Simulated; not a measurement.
# Sr2O6HoSb, a composed functional: a self-consistent calculation at fixed positions

Program: an electronic-structure code (development build), plane waves with its own PAW datasets. The cell is a known structure type with other elements put in, at an estimated volume. It was generated, and needn't be a real material.

## Input

Lengths are in Å, energies in eV and positions fractional. Keys for the starting density, mixing and convergence are left out.

```yaml
crystal:
  lattice:
    - [0.0, 4.14403974, 4.14403974]
    - [4.14403974, 0.0, 4.14403974]
    - [4.14403974, 4.14403974, 0.0]
  atoms:
    - { symbol: Sr, position: [0.25, 0.25, 0.25] }
    - { symbol: Sr, position: [0.75, 0.75, 0.75] }
    - { symbol: O, position: [0.765, 0.235, 0.235] }
    - { symbol: O, position: [0.235, 0.765, 0.235] }
    - { symbol: O, position: [0.235, 0.765, 0.765] }
    - { symbol: O, position: [0.765, 0.235, 0.765] }
    - { symbol: O, position: [0.235, 0.235, 0.765] }
    - { symbol: O, position: [0.765, 0.765, 0.235] }
    - { symbol: Ho, position: [0.5, 0.5, 0.5] }
    - { symbol: Sb, position: [0.0, 0.0, 0.0] }
kpoints:
  mp_grid: { grid: [4, 4, 4], shift: [0.0, 0.0, 0.0] }
magnetization:
  spin_polarized: false
scf:
  occupations: { method: methfessel_paxton, width: 0.0203 }
  lower_state_search: "off"
hamiltonian:
  pseudopotentials: { kind: paw }
  xc:
    exchange: { pbe: { weight: 1.0, kappa: 0.849, mu: 0.16 } }
    correlation: pbe
basis:
  ecutwfc: 420
```

## Result

- Free energy: -28077.0868 eV per cell, -2807.7087 eV per atom (its zero depends on the PAW datasets)
- Energy extrapolated to zero smearing: -28077.0856 eV per cell
- Valence electrons: 92
- k-points at the start of the run: 8
- Spin: not polarised

Electrons near each atom are the smooth valence density's integral over a sphere (radii in Å: Sr 1.40, O 0.95, Ho 1.40, Sb 1.40). The spheres may overlap, only waves up to 11 Å⁻¹ are summed, and the values aren't ionic charges.

| Atom | Electrons |
|---|---|
| Sr 1 | 7.95 |
| Sr 2 | 7.95 |
| O 3 | 5.73 |
| O 4 | 5.73 |
| O 5 | 5.73 |
| O 6 | 5.73 |
| O 7 | 5.73 |
| O 8 | 5.73 |
| Ho 9 | 19.30 |
| Sb 10 | 14.34 |

Long-wave Fourier components of the smooth valence density, as the integral over the cell of the density times exp(-iG·r), in electrons:

| h k l | d, Å | Re | Im |
|---|---|---|---|
| 0 0 1 | 4.785 | -2.48 | 0.00 |
| 0 1 0 | 4.785 | -2.48 | 0.00 |
| 1 0 0 | 4.785 | -2.48 | 0.00 |
| 1 1 1 | 4.785 | -2.48 | 0.00 |
| 0 1 1 | 4.144 | 25.1 | 0.00 |
| 1 0 1 | 4.144 | 25.1 | 0.00 |
| 1 1 0 | 4.144 | 25.1 | 0.00 |
| 0 1 -1 | 2.930 | 22.2 | 0.00 |
| 1 0 -1 | 2.930 | 22.2 | 0.00 |
| 1 1 2 | 2.930 | 22.2 | 0.00 |
| 1 2 1 | 2.930 | 22.2 | 0.00 |
| 1 -1 0 | 2.930 | 22.2 | 0.00 |
| 2 1 1 | 2.930 | 22.2 | 0.00 |
| 0 1 2 | 2.499 | -5.01 | 0.00 |

This state isn't known to be the ground state. Spin polarisation was switched off, and a magnetic state may lie much lower.
